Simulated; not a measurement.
# O6Ti2Hg2, a composed functional: a self-consistent calculation at fixed positions

Program: an electronic-structure code (development build), plane waves with its own PAW datasets. The cell is a slab in vacuum. It was generated, and needn't be a real material.

## Input

Lengths are in Å, energies in eV and positions fractional. Keys for the starting density, mixing and convergence are left out.

```yaml
crystal:
  lattice:
    - [5.368251, 0.0, 0.0]
    - [2.45614, 4.778102, 0.0]
    - [0.0, 0.0, 20.88603519]
  atoms:
    - { symbol: O, position: [0.508133, 0.489605, 0.55532852] }
    - { symbol: O, position: [0.073259, 0.667804, 0.46593178] }
    - { symbol: O, position: [0.054594, 0.434588, 0.59302951] }
    - { symbol: O, position: [0.604897, 0.954004, 0.57469705] }
    - { symbol: O, position: [0.098761, 0.085439, 0.47519796] }
    - { symbol: O, position: [0.59489, 0.171002, 0.44065395] }
    - { symbol: Ti, position: [0.995488, 0.966534, 0.40697049], spin: 1.0 }
    - { symbol: Ti, position: [0.317058, 0.289293, 0.51230087], spin: 1.0 }
    - { symbol: Hg, position: [0.653242, 0.622497, 0.45032643] }
    - { symbol: Hg, position: [0.949403, 0.972563, 0.56973689] }
kpoints:
  mp_grid: { grid: [4, 4, 1], shift: [0.0, 0.0, 0.0] }
magnetization:
  spin_polarized: true
scf:
  occupations: { method: fermi_dirac, width: 0.1043 }
hamiltonian:
  pseudopotentials: { kind: paw }
  xc:
    exchange: { pbe: { weight: 1.0, kappa: 1.125, mu: 0.1748 } }
    correlation: { pbe: 1.0 }
efield:
  axis: 3
  dipole_correction: true
  amplitude: 0.078
basis:
  ecutwfc: 420
```

## Result

- Free energy: -35846.7814 eV per cell, -3584.6781 eV per atom (its zero depends on the PAW datasets)
- Energy extrapolated to zero smearing: -35846.6910 eV per cell
- Valence electrons: 100
- k-points at the start of the run: 10
- Spin: collinear
- Total spin moment of the cell: about -1.6 μB

Electrons near each atom are the smooth valence density's integral over a sphere (radii in Å: O 0.95, Ti 1.40, Hg 1.40). The spheres may overlap, only waves up to 11 Å⁻¹ are summed, and the values aren't ionic charges. The spin moments are the program's own, from other spheres that don't overlap.

| Atom | Electrons | Spin moment, μB |
|---|---|---|
| O 1 | 5.40 | -0.42 |
| O 2 | 5.61 | -0.03 |
| O 3 | 5.30 | -0.76 |
| O 4 | 5.52 | -0.31 |
| O 5 | 5.70 | -0.01 |
| O 6 | 5.57 | -0.03 |
| Ti 7 | 11.55 | 0.06 |
| Ti 8 | 11.20 | 0.11 |
| Hg 9 | 18.43 | -0.01 |
| Hg 10 | 18.62 | -0.04 |

Long-wave Fourier components of the smooth valence density, as its integral over the cell times exp(-iG·r), in electrons:

| h k l | d, Å | Re | Im |
|---|---|---|---|
| 0 0 1 | 20.886 | -91.6 | 0.49 |
| 0 0 2 | 10.443 | 68.9 | -0.57 |
| 0 0 3 | 6.962 | -38.7 | -0.20 |
| 0 0 4 | 5.221 | 8.76 | 2.15 |
| 0 1 0 | 4.778 | 10.3 | 3.27 |
| 1 0 0 | 4.774 | 11.4 | 9.58 |
| 0 1 1 | 4.658 | -4.74 | -0.71 |
| 0 1 -1 | 4.658 | -11.7 | -4.48 |
| 1 0 1 | 4.654 | -6.70 | -5.13 |
| 1 0 -1 | 4.654 | -11.2 | -11.2 |
| 1 1 0 | 4.584 | 10.5 | 6.98 |
| 1 1 1 | 4.477 | -14.5 | -8.55 |
| 1 1 -1 | 4.477 | -3.28 | -3.59 |
| 0 1 2 | 4.345 | -3.36 | -3.55 |

This state isn't known to be the ground state.
